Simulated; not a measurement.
# CaAg4Pb2, PBE: a self-consistent calculation at fixed positions

Program: an electronic-structure code (development build), plane waves with its own PAW datasets. The cell is a known structure type with other elements put in, at an estimated volume. It was generated, and needn't be a real material.

## Input

Lengths are in Å, energies in eV and positions fractional. Keys for the starting density, mixing and convergence are left out.

```yaml
crystal:
  lattice:
    - [2.349348, 4.069183, 0.0]
    - [-2.349348, 4.069183, 0.0]
    - [0.0, -2.712789, 8.185761]
  atoms:
    - { symbol: Ca, position: [0.0, 0.0, 0.0] }
    - { symbol: Ag, position: [0.14196, 0.14196, 0.42588] }
    - { symbol: Ag, position: [0.85804, 0.85804, 0.57412] }
    - { symbol: Ag, position: [0.43411, 0.43411, 0.30233] }
    - { symbol: Ag, position: [0.56589, 0.56589, 0.69767] }
    - { symbol: Pb, position: [0.25634, 0.25634, 0.76902] }
    - { symbol: Pb, position: [0.74366, 0.74366, 0.23098] }
kpoints:
  mp_grid: { grid: [5, 5, 3], shift: [0.0, 0.0, 0.0] }
magnetization:
  spin_polarized: false
scf:
  occupations: { method: fermi_dirac }
  lower_state_search: "off"
hamiltonian:
  pseudopotentials: { kind: paw }
  xc: pbe
basis:
  ecutwfc: 420
```

## Result

- Free energy: -55992.3249 eV per cell, -7998.9036 eV per atom (its zero depends on the PAW datasets)
- Energy extrapolated to zero smearing: -55992.2873 eV per cell
- Valence electrons: 114
- k-points at the start of the run: 24
- Spin: not polarised

Electrons near each atom are the smooth valence density's integral over a sphere (radii in Å: Ca 1.40, Ag 1.40, Pb 1.40). The spheres may overlap, only waves up to 11 Å⁻¹ are summed, and the values aren't ionic charges.

| Atom | Electrons |
|---|---|
| Ca 1 | 8.38 |
| Ag 2 | 18.07 |
| Ag 3 | 18.07 |
| Ag 4 | 18.12 |
| Ag 5 | 18.12 |
| Pb 6 | 12.18 |
| Pb 7 | 12.18 |

Long-wave Fourier components of the smooth valence density, as its integral over the cell times exp(-iG·r), in electrons:

| h k l | d, Å | Re | Im |
|---|---|---|---|
| 0 0 1 | 8.186 | -31.5 | 0.00 |
| 0 0 2 | 4.093 | -17.9 | 0.00 |
| 0 1 0 | 4.014 | -2.56 | 0.00 |
| 1 0 0 | 4.014 | -2.56 | 0.00 |
| 1 1 -1 | 4.014 | -2.56 | 0.00 |
| 0 1 -1 | 3.863 | 1.65 | 0.00 |
| 1 0 -1 | 3.863 | 1.65 | 0.00 |
| 1 1 0 | 3.863 | 1.65 | 0.00 |
| 0 1 1 | 3.392 | -4.57 | 0.00 |
| 1 0 1 | 3.392 | -4.57 | 0.00 |
| 1 1 -2 | 3.392 | -4.57 | 0.00 |
| 0 1 -2 | 3.134 | 8.58 | 0.00 |
| 1 0 -2 | 3.134 | 8.58 | 0.00 |
| 1 1 1 | 3.134 | 8.58 | 0.00 |

This state isn't known to be the ground state.
